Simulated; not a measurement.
# I2As4, PBE: a self-consistent calculation at fixed positions

Program: an electronic-structure code (development build), plane waves with its own PAW datasets. The cell is a known structure type with other elements put in, at an estimated volume. It was generated, and needn't be a real material.

## Input

Lengths are in Å, energies in eV and positions fractional. Keys for the starting density, mixing and convergence are left out.

```yaml
crystal:
  lattice:
    - [4.280665, 0.0, 0.0]
    - [0.0, 4.280665, 0.0]
    - [0.0, 0.0, 8.863047]
  atoms:
    - { symbol: I, position: [0.0, 0.5, 0.281] }
    - { symbol: I, position: [0.5, 0.0, 0.719] }
    - { symbol: As, position: [0.0, 0.0, 0.0] }
    - { symbol: As, position: [0.5, 0.5, 0.0] }
    - { symbol: As, position: [0.0, 0.5, 0.639] }
    - { symbol: As, position: [0.5, 0.0, 0.361] }
kpoints:
  mp_grid: { grid: [4, 4, 2], shift: [0.0, 0.0, 0.5] }
magnetization:
  spin_polarized: false
scf:
  occupations: { method: gaussian, width: 0.1762 }
  lower_state_search: "off"
hamiltonian:
  pseudopotentials: { kind: paw }
  xc: pbe
basis:
  ecutwfc: 420
```

## Result

- Free energy: -34445.0958 eV per cell, -5740.8493 eV per atom (its zero depends on the PAW datasets)
- Energy extrapolated to zero smearing: -34445.0542 eV per cell
- Valence electrons: 94
- k-points at the start of the run: 6
- Spin: not polarised

Electrons near each atom are the smooth valence density's integral over a sphere (radii in Å: I 1.40, As 1.40). The spheres may overlap, only waves up to 11 Å⁻¹ are summed, and the values aren't ionic charges.

| Atom | Electrons |
|---|---|
| I 1 | 14.92 |
| I 2 | 14.92 |
| As 3 | 13.62 |
| As 4 | 13.62 |
| As 5 | 13.59 |
| As 6 | 13.59 |

Long-wave Fourier components of the smooth valence density, as its integral over the cell times exp(-iG·r), in electrons:

| h k l | d, Å | Re | Im |
|---|---|---|---|
| 0 0 1 | 8.863 | 4.05 | 0.00 |
| 0 0 2 | 4.431 | -3.88 | 0.00 |
| 0 1 1 | 3.855 | 0.00 | 6.00 |
| 0 1 -1 | 3.855 | 0.00 | -6.00 |
| 1 0 1 | 3.855 | 0.00 | -6.00 |
| 1 0 -1 | 3.855 | 0.00 | 6.00 |
| 0 1 2 | 3.079 | 0.00 | 12.1 |
| 0 1 -2 | 3.079 | 0.00 | -12.1 |
| 1 0 2 | 3.079 | 0.00 | -12.1 |
| 1 0 -2 | 3.079 | 0.00 | 12.1 |
| 1 1 0 | 3.027 | -20.3 | 0.00 |
| 1 -1 0 | 3.027 | -20.3 | 0.00 |
| 0 0 3 | 2.954 | 47.8 | 0.00 |
| 1 1 1 | 2.864 | 35.4 | 0.00 |

This state isn't known to be the ground state.
